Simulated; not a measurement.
# O8Te2Ni2, PBE +U: a self-consistent calculation at fixed positions

Program: an electronic-structure code (development build), plane waves with its own PAW datasets. The cell is a known structure type with other elements put in, then strained and with its atoms displaced. It was generated, and needn't be a real material.

## Input

Lengths are in Å, energies in eV and positions fractional. Keys for the starting density, mixing and convergence are left out.

```yaml
crystal:
  lattice:
    - [2.901372, 4.247253, 0.003892]
    - [2.962283, -4.287931, -0.001333]
    - [-0.003007, -0.0041, -6.826528]
  atoms:
    - { symbol: O, position: [0.731438, 0.772408, 0.747209] }
    - { symbol: O, position: [0.285647, 0.235435, 0.251111] }
    - { symbol: O, position: [0.746635, 0.708341, 0.26233] }
    - { symbol: O, position: [0.225953, 0.270026, 0.756171] }
    - { symbol: O, position: [0.2672, 0.74523, 0.973132] }
    - { symbol: O, position: [0.747369, 0.22452, 0.469979] }
    - { symbol: O, position: [0.759829, 0.245033, 0.011682] }
    - { symbol: O, position: [0.256991, 0.777534, 0.521098] }
    - { symbol: Te, position: [0.328336, 0.628227, 0.75113] }
    - { symbol: Te, position: [0.641091, 0.330669, 0.266732] }
    - { symbol: Ni, position: [0.008758, 0.995182, 0.020645] }
    - { symbol: Ni, position: [0.974333, 0.997605, 0.498991] }
kpoints:
  mp_grid: { grid: [4, 4, 3], shift: [0.5, 0.5, 0.0] }
magnetization:
  spin_polarized: true
scf:
  occupations: { method: methfessel_paxton, width: 0.1756 }
hamiltonian:
  pseudopotentials: { kind: paw }
  xc: pbe
  hubbard:
    projectors: all-electron-ortho-atomic
    sites: [{ species: Ni, l: d, u_eff: 4.68 }]
basis:
  ecutwfc: 420
```

## Result

- Free energy: -30162.8535 eV per cell, -2513.5711 eV per atom (its zero depends on the PAW datasets)
- Energy extrapolated to zero smearing: -30162.8535 eV per cell
- Valence electrons: 116
- k-points at the start of the run: 24
- Spin: collinear
- Total spin moment of the cell: about 0.0 μB

Electrons near each atom are the smooth valence density's integral over a sphere (radii in Å: O 0.95, Te 1.40, Ni 1.38). The spheres may overlap, only waves up to 11 Å⁻¹ are summed, and the values aren't ionic charges. The spin moments are the program's own, from other spheres that don't overlap.

| Atom | Electrons | Spin moment, μB |
|---|---|---|
| O 1 | 5.64 | 0.02 |
| O 2 | 5.84 | 0.00 |
| O 3 | 5.70 | 0.01 |
| O 4 | 5.77 | 0.00 |
| O 5 | 5.81 | -0.01 |
| O 6 | 5.93 | 0.01 |
| O 7 | 5.58 | -0.03 |
| O 8 | 5.67 | 0.02 |
| Te 9 | 15.71 | 0.00 |
| Te 10 | 15.98 | 0.00 |
| Ni 11 | 16.84 | -1.73 |
| Ni 12 | 17.09 | 1.68 |

Long-wave Fourier components of the smooth valence density, as its integral over the cell times exp(-iG·r), in electrons:

| h k l | d, Å | Re | Im |
|---|---|---|---|
| 0 0 1 | 6.827 | -1.75 | -1.91 |
| 0 1 0 | 4.865 | 17.9 | -1.24 |
| 1 0 0 | 4.801 | 15.8 | 0.59 |
| 1 -1 0 | 4.267 | 21.5 | 2.39 |
| 0 1 -1 | 3.962 | 19.2 | 3.94 |
| 0 1 1 | 3.962 | -21.7 | -2.89 |
| 1 0 -1 | 3.930 | -20.1 | -5.62 |
| 1 0 1 | 3.925 | 21.7 | -3.72 |
| 1 -1 -1 | 3.620 | 24.8 | 0.45 |
| 1 -1 1 | 3.616 | -24.9 | -2.50 |
| 0 0 2 | 3.413 | 7.16 | 1.17 |
| 1 1 0 | 2.932 | 43.5 | 4.72 |
| 0 1 -2 | 2.794 | 35.5 | 6.27 |
| 0 1 2 | 2.794 | 39.6 | -2.44 |

This state isn't known to be the ground state.
